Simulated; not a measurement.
# Cu2As2O7, r2SCAN: a self-consistent calculation at fixed positions

Program: an electronic-structure code (development build), plane waves with its own PAW datasets. The cell is a slab in vacuum. It was generated, and needn't be a real material.

## Input

Lengths are in Å, energies in eV and positions fractional. Keys for the starting density, mixing and convergence are left out.

```yaml
crystal:
  lattice:
    - [5.32923, 0.0, 0.0]
    - [-0.821728, 5.253078, 0.0]
    - [0.0, 0.0, 20.81672079]
  atoms:
    - { symbol: Cu, position: [0.333675, 0.689435, 0.4083256], spin: 1.0 }
    - { symbol: Cu, position: [0.722907, 0.331192, 0.4107227], spin: -1.0 }
    - { symbol: As, position: [0.364785, 0.378942, 0.54196006] }
    - { symbol: As, position: [0.920089, 0.939431, 0.50473498] }
    - { symbol: O, position: [0.135541, 0.155007, 0.51696235] }
    - { symbol: O, position: [0.487195, 0.484336, 0.4707886] }
    - { symbol: O, position: [0.781292, 0.824822, 0.57060513] }
    - { symbol: O, position: [0.618882, 0.301262, 0.58832981] }
    - { symbol: O, position: [0.006016, 0.690338, 0.45748196] }
    - { symbol: O, position: [0.675179, 0.017448, 0.45570623] }
    - { symbol: O, position: [0.268789, 0.648273, 0.5916744] }
kpoints:
  mp_grid: { grid: [4, 4, 1], shift: [0.5, 0.0, 0.0] }
magnetization:
  spin_polarized: true
scf:
  occupations: { method: fermi_dirac }
hamiltonian:
  pseudopotentials: { kind: paw }
  xc: r2scan
efield:
  axis: 3
  dipole_correction: true
basis:
  ecutwfc: 500
```

## Result

- Free energy: -26955.1858 eV per cell, -2450.4714 eV per atom (its zero depends on the PAW datasets)
- Energy extrapolated to zero smearing: -26955.1224 eV per cell
- Valence electrons: 110
- k-points at the start of the run: 8
- Spin: collinear
- Total spin moment of the cell: about -2.0 μB

Electrons near each atom are the smooth valence density's integral over a sphere (radii in Å: Cu 1.40, As 1.40, O 0.95). The spheres may overlap, only waves up to 11 Å⁻¹ are summed, and the values aren't ionic charges. The spin moments are the program's own, from other spheres that don't overlap.

| Atom | Electrons | Spin moment, μB |
|---|---|---|
| Cu 1 | 18.29 | -0.19 |
| Cu 2 | 18.39 | -0.20 |
| As 3 | 16.08 | 0.01 |
| As 4 | 17.31 | 0.00 |
| O 5 | 6.24 | 0.00 |
| O 6 | 5.83 | -0.08 |
| O 7 | 5.69 | -0.25 |
| O 8 | 5.50 | -0.34 |
| O 9 | 5.69 | -0.04 |
| O 10 | 5.73 | -0.04 |
| O 11 | 5.33 | -0.69 |

Long-wave Fourier components of the smooth valence density, as its integral over the cell times exp(-iG·r), in electrons:

| h k l | d, Å | Re | Im |
|---|---|---|---|
| 0 0 1 | 20.817 | -99.7 | -10.5 |
| 0 0 2 | 10.408 | 72.1 | 17.1 |
| 0 0 3 | 6.939 | -36.1 | -17.4 |
| 1 0 0 | 5.265 | -11.3 | 2.82 |
| 0 1 0 | 5.253 | -13.5 | 0.65 |
| 0 0 4 | 5.204 | 2.59 | 11.4 |
| 1 0 1 | 5.104 | 12.0 | 0.40 |
| 1 0 -1 | 5.104 | 5.16 | -5.48 |
| 0 1 1 | 5.093 | 13.0 | 4.43 |
| 0 1 -1 | 5.093 | 7.83 | -4.74 |
| 1 0 2 | 4.698 | -7.73 | -2.99 |
| 1 0 -2 | 4.698 | 4.98 | 6.46 |
| 0 1 2 | 4.690 | -7.00 | -8.60 |
| 0 1 -2 | 4.690 | 2.67 | 6.38 |

This state isn't known to be the ground state.
